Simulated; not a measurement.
# O2FeLi, PBE with spin-orbit coupling: a self-consistent calculation at fixed positions

Program: an electronic-structure code (development build), plane waves with its own PAW datasets. The cell is a known structure type with other elements put in, at an estimated volume. It was generated, and needn't be a real material.

## Input

Lengths are in Å, energies in eV and positions fractional. Keys for the starting density, mixing and convergence are left out.

```yaml
crystal:
  lattice:
    - [2.780104, 0.0, 0.0]
    - [-1.390052, 2.407641, 0.0]
    - [-1.390052, 0.802547, 4.604699]
  atoms:
    - { symbol: O, position: [0.2417, 0.7583, 0.7251] }
    - { symbol: O, position: [0.7583, 0.2417, 0.2749] }
    - { symbol: Fe, position: [0.5, 0.5, 0.5], spin: 4, spin_axis: [0.84133, 0.45345, -0.29419] }
    - { symbol: Li, position: [0.0, 0.0, 0.0] }
kpoints:
  mp_grid: { grid: [7, 7, 4], shift: [0.0, 0.0, 0.5] }
magnetization:
  noncollinear: true
  spin_orbit: true
scf:
  occupations: { method: fermi_dirac, width: 0.0221 }
hamiltonian:
  pseudopotentials: { kind: paw_fr }
  xc: pbe
basis:
  ecutwfc: 420
```

## Result

- Free energy: -5821.4507 eV per cell, -1455.3627 eV per atom (its zero depends on the PAW datasets)
- Energy extrapolated to zero smearing: -5821.4496 eV per cell
- Valence electrons: 31
- k-points at the start of the run: 98
- Spin: spinor wavefunctions
- Total spin moment of the cell: about (0.0, 0.0, -1.0) μB

Electrons near each atom are the smooth valence density's integral over a sphere (radii in Å: O 0.95, Fe 1.40, Li 1.40). The spheres may overlap, only waves up to 11 Å⁻¹ are summed, and the values aren't ionic charges. The spin moments are the program's own, under a smooth weight round each atom that overlaps its neighbours', so an atom can show some of a neighbour's spin and they needn't add up to the total.

| Atom | Electrons | Spin moment (x, y, z), μB |
|---|---|---|
| O 1 | 5.79 | 0.00, 0.00, -0.16 |
| O 2 | 5.79 | 0.00, 0.00, -0.16 |
| Fe 3 | 17.19 | 0.00, 0.00, -0.91 |
| Li 4 | 3.75 | 0.00, 0.00, -0.01 |

Long-wave Fourier components of the smooth valence density, as its integral over the cell times exp(-iG·r), in electrons:

| h k l | d, Å | Re | Im |
|---|---|---|---|
| 0 0 1 | 4.605 | -12.9 | 0.00 |
| 0 1 0 | 2.372 | -7.72 | 0.00 |
| 1 0 0 | 2.372 | -7.72 | 0.00 |
| 1 -1 -1 | 2.372 | -7.72 | 0.00 |
| 0 0 2 | 2.302 | 4.33 | 0.00 |
| 0 1 1 | 2.273 | 3.99 | 0.00 |
| 1 0 -1 | 2.273 | 3.99 | 0.00 |
| 1 -1 0 | 2.273 | 3.99 | 0.00 |
| 0 1 -1 | 1.975 | 15.6 | 0.00 |
| 1 0 1 | 1.975 | 15.6 | 0.00 |
| 1 -1 -2 | 1.975 | 15.6 | 0.00 |
| 0 1 2 | 1.815 | -4.90 | 0.00 |
| 1 0 -2 | 1.815 | -4.90 | 0.00 |
| 1 -1 1 | 1.815 | -4.90 | 0.00 |

This state isn't known to be the ground state.
